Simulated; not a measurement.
# NiLu, PBE0: a self-consistent calculation at fixed positions

Program: an electronic-structure code (development build), plane waves with its own PAW datasets. The cell is a known structure type with other elements put in, then strained and with its atoms displaced. It was generated, and needn't be a real material.

## Input

Lengths are in Å, energies in eV and positions fractional. Keys for the starting density, mixing and convergence are left out.

```yaml
crystal:
  lattice:
    - [3.334117, -0.000865, -0.042222]
    - [-0.000865, 3.322842, 0.033299]
    - [-0.042222, 0.033299, 3.201819]
  atoms:
    - { symbol: Ni, position: [0.999741, 0.991518, 0.000313], spin: 2.0 }
    - { symbol: Lu, position: [0.449004, 0.520086, 0.44666], spin: 0.0 }
kpoints:
  mp_grid: { grid: [5, 5, 6], shift: [0, 0, 0] }
magnetization:
  spin_polarized: true
scf:
  occupations: { method: gaussian, width: 0.0716 }
hamiltonian:
  pseudopotentials: { kind: paw }
  xc: pbe0
basis:
  ecutwfc: 420
```

## Result

- Free energy: -20568.3933 eV per cell, -10284.1967 eV per atom (its zero depends on the PAW datasets)
- Energy extrapolated to zero smearing: -20568.3932 eV per cell
- Valence electrons: 43
- k-points at the start of the run: 76
- Spin: collinear
- Total spin moment of the cell: about 0.5 μB

Electrons near each atom are the smooth valence density's integral over a sphere (radii in Å: Ni 1.38, Lu 1.40). The spheres may overlap, only waves up to 11 Å⁻¹ are summed, and the values aren't ionic charges. The spin moments are the program's own, from other spheres that don't overlap.

| Atom | Electrons | Spin moment, μB |
|---|---|---|
| Ni 1 | 17.63 | 0.75 |
| Lu 2 | 22.99 | -0.04 |

Long-wave Fourier components of the smooth valence density, as its integral over the cell times exp(-iG·r), in electrons:

| h k l | d, Å | Re | Im |
|---|---|---|---|
| 1 0 0 | 3.333 | -2.94 | -5.73 |
| 0 1 0 | 3.322 | -3.73 | 3.06 |
| 0 0 1 | 3.200 | -2.73 | -5.91 |
| 1 -1 0 | 2.353 | 24.9 | 5.65 |
| 1 1 0 | 2.353 | 26.1 | 3.45 |
| 1 0 -1 | 2.339 | 26.3 | -0.17 |
| 0 1 1 | 2.329 | 25.8 | 3.59 |
| 0 1 -1 | 2.282 | 24.3 | -5.65 |
| 1 0 1 | 2.279 | 22.8 | 8.61 |
| 1 -1 -1 | 1.926 | -1.99 | -1.85 |
| 1 1 -1 | 1.899 | -1.87 | 2.25 |
| 1 1 1 | 1.892 | -0.35 | -5.48 |
| 1 -1 1 | 1.867 | 1.47 | -8.78 |
| 2 0 0 | 1.667 | 16.8 | 6.03 |

This state isn't known to be the ground state.
